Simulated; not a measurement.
# Ni4Pt6Si4, PBE: a self-consistent calculation at fixed positions

Program: an electronic-structure code (development build), plane waves with its own PAW datasets. The cell is a known structure type with other elements put in, then strained and with its atoms displaced. It was generated, and needn't be a real material.

## Input

Lengths are in Å, energies in eV and positions fractional. Keys for the starting density, mixing and convergence are left out.

```yaml
crystal:
  lattice:
    - [6.046808, -0.010449, -0.002484]
    - [-0.014286, 8.296785, -0.007022]
    - [-0.001578, -0.003262, 3.853177]
  atoms:
    - { symbol: Ni, position: [0.367125, 0.190067, 0.072002] }
    - { symbol: Ni, position: [0.59798, 0.834712, 0.061096] }
    - { symbol: Ni, position: [0.853604, 0.322027, 0.027383] }
    - { symbol: Ni, position: [0.089858, 0.673037, 0.984068] }
    - { symbol: Pt, position: [0.193348, 0.433962, 0.483146] }
    - { symbol: Pt, position: [0.804695, 0.570833, 0.494376] }
    - { symbol: Pt, position: [0.669502, 0.114253, 0.534064] }
    - { symbol: Pt, position: [0.295408, 0.922013, 0.456932] }
    - { symbol: Pt, position: [0.986414, 0.00741, 0.024216] }
    - { symbol: Pt, position: [0.469962, 0.459913, 0.029537] }
    - { symbol: Si, position: [0.072582, 0.12145, 0.575005] }
    - { symbol: Si, position: [0.949305, 0.876051, 0.500548] }
    - { symbol: Si, position: [0.52522, 0.334423, 0.52678] }
    - { symbol: Si, position: [0.404829, 0.642562, 0.515408] }
kpoints:
  mp_grid: { grid: [3, 2, 5], shift: [0.0, 0.0, 0.5] }
magnetization:
  spin_polarized: false
scf:
  occupations: { method: fermi_dirac }
  lower_state_search: "off"
hamiltonian:
  pseudopotentials: { kind: paw }
  xc: pbe
basis:
  ecutwfc: 420
```

## Result

- Free energy: -101036.6305 eV per cell, -7216.9022 eV per atom (its zero depends on the PAW datasets)
- Energy extrapolated to zero smearing: -101036.4875 eV per cell
- Valence electrons: 196
- k-points at the start of the run: 16
- Spin: not polarised

Electrons near each atom are the smooth valence density's integral over a sphere (radii in Å: Ni 1.38, Pt 1.40, Si 1.40). The spheres may overlap, only waves up to 11 Å⁻¹ are summed, and the values aren't ionic charges.

| Atom | Electrons |
|---|---|
| Ni 1 | 17.92 |
| Ni 2 | 17.36 |
| Ni 3 | 17.46 |
| Ni 4 | 17.44 |
| Pt 5 | 17.61 |
| Pt 6 | 17.06 |
| Pt 7 | 17.40 |
| Pt 8 | 17.58 |
| Pt 9 | 17.88 |
| Pt 10 | 17.78 |
| Si 11 | 5.06 |
| Si 12 | 4.84 |
| Si 13 | 5.54 |
| Si 14 | 4.21 |

Long-wave Fourier components of the smooth valence density, as its integral over the cell times exp(-iG·r), in electrons:

| h k l | d, Å | Re | Im |
|---|---|---|---|
| 0 1 0 | 8.297 | -2.00 | -9.30 |
| 1 0 0 | 6.047 | -1.59 | -2.78 |
| 1 -1 0 | 4.895 | -8.13 | -8.03 |
| 1 1 0 | 4.879 | -1.87 | 8.79 |
| 0 2 0 | 4.148 | 14.5 | 4.73 |
| 0 0 1 | 3.853 | 24.5 | -18.9 |
| 0 1 -1 | 3.497 | 3.37 | 1.17 |
| 0 1 1 | 3.492 | -0.38 | -5.65 |
| 1 -2 0 | 3.426 | -0.67 | 5.34 |
| 1 2 0 | 3.415 | 12.5 | -16.3 |
| 1 0 -1 | 3.251 | 6.81 | -6.04 |
| 1 0 1 | 3.248 | -2.56 | 9.85 |
| 1 -1 1 | 3.028 | 15.0 | -3.02 |
| 1 -1 -1 | 3.027 | 17.4 | 7.63 |

This state isn't known to be the ground state.
